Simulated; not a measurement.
# C2Cu4O8, PBE +U: a self-consistent calculation at fixed positions

Program: an electronic-structure code (development build), plane waves with its own PAW datasets. The cell is a known structure type with other elements put in, at an estimated volume. It was generated, and needn't be a real material.

## Input

Lengths are in Å, energies in eV and positions fractional. Keys for the starting density, mixing and convergence are left out.

```yaml
crystal:
  lattice:
    - [-7.53350754, 0.0, 0.0]
    - [0.0, 0.0, 4.58599523]
    - [0.0, 4.13969553, 2.29299812]
  atoms:
    - { symbol: C, position: [0.75, 0.9697, 0.0564], spin: 0.0 }
    - { symbol: C, position: [0.25, 0.0261, 0.9436], spin: 0.0 }
    - { symbol: Cu, position: [0.9476, 0.2871, 0.3452], spin: 1.0 }
    - { symbol: Cu, position: [0.0524, 0.6323, 0.6548], spin: -1.0 }
    - { symbol: Cu, position: [0.5524, 0.2871, 0.3452], spin: 1.0 }
    - { symbol: Cu, position: [0.4476, 0.6323, 0.6548], spin: -1.0 }
    - { symbol: O, position: [0.9405, 0.631, 0.3652], spin: 0.0 }
    - { symbol: O, position: [0.0595, 0.9962, 0.6348], spin: 0.0 }
    - { symbol: O, position: [0.5595, 0.631, 0.3652], spin: 0.0 }
    - { symbol: O, position: [0.4405, 0.9962, 0.6348], spin: 0.0 }
    - { symbol: O, position: [0.0, 0.3257, 0.0], spin: 0.0 }
    - { symbol: O, position: [0.5, 0.3257, 0.0], spin: 0.0 }
    - { symbol: O, position: [0.75, 0.1309, 0.3812], spin: 0.0 }
    - { symbol: O, position: [0.25, 0.5121, 0.6188], spin: 0.0 }
kpoints:
  mp_grid: { grid: [3, 5, 4], shift: [0.5, 0.5, 0.0] }
magnetization:
  spin_polarized: true
scf:
  occupations: { method: cold, width: 0.1138 }
hamiltonian:
  pseudopotentials: { kind: paw }
  xc: pbe
  hubbard:
    projectors: all-electron-ortho-atomic
    sites: [{ species: Cu, l: d, u: 6.9, j: 0.47 }]
basis:
  ecutwfc: 420
```

## Result

- Free energy: -31491.8225 eV per cell, -2249.4159 eV per atom (its zero depends on the PAW datasets)
- Energy extrapolated to zero smearing: -31491.8206 eV per cell
- Valence electrons: 132
- k-points at the start of the run: 22
- Spin: collinear
- Total spin moment of the cell: about 0.9 μB

Electrons near each atom are the smooth valence density's integral over a sphere (radii in Å: C 1.06, Cu 1.40, O 0.95). The spheres may overlap, only waves up to 11 Å⁻¹ are summed, and the values aren't ionic charges. The spin moments are the program's own, from other spheres that don't overlap.

| Atom | Electrons | Spin moment, μB |
|---|---|---|
| C 1 | 2.89 | 0.03 |
| C 2 | 2.89 | 0.03 |
| Cu 3 | 22.65 | 0.08 |
| Cu 4 | 22.65 | 0.08 |
| Cu 5 | 22.65 | 0.08 |
| Cu 6 | 22.65 | 0.08 |
| O 7 | 5.88 | 0.05 |
| O 8 | 5.88 | 0.05 |
| O 9 | 5.88 | 0.05 |
| O 10 | 5.88 | 0.05 |
| O 11 | 5.91 | 0.05 |
| O 12 | 5.91 | 0.05 |
| O 13 | 5.86 | 0.03 |
| O 14 | 5.86 | 0.02 |

Long-wave Fourier components of the smooth valence density, as its integral over the cell times exp(-iG·r), in electrons:

| h k l | d, Å | Re | Im |
|---|---|---|---|
| 0 0 1 | 4.140 | -42.0 | 0.00 |
| 0 1 1 | 4.012 | -26.6 | -12.0 |
| 0 1 0 | 4.012 | -26.6 | -12.0 |
| 2 0 0 | 3.767 | 59.1 | 0.00 |
| 1 0 1 | 3.628 | 30.1 | 0.00 |
| 1 0 -1 | 3.628 | -30.1 | 0.00 |
| 1 1 1 | 3.541 | -17.6 | -6.51 |
| 1 -1 -1 | 3.541 | 17.6 | -6.51 |
| 1 1 0 | 3.541 | 17.6 | 6.51 |
| 1 -1 0 | 3.541 | -17.6 | 6.51 |
| 2 0 1 | 2.786 | -21.8 | 0.00 |
| 2 0 -1 | 2.786 | -21.8 | 0.00 |
| 2 1 1 | 2.746 | -23.9 | -5.19 |
| 2 -1 -1 | 2.746 | -23.9 | 5.19 |

This state isn't known to be the ground state.
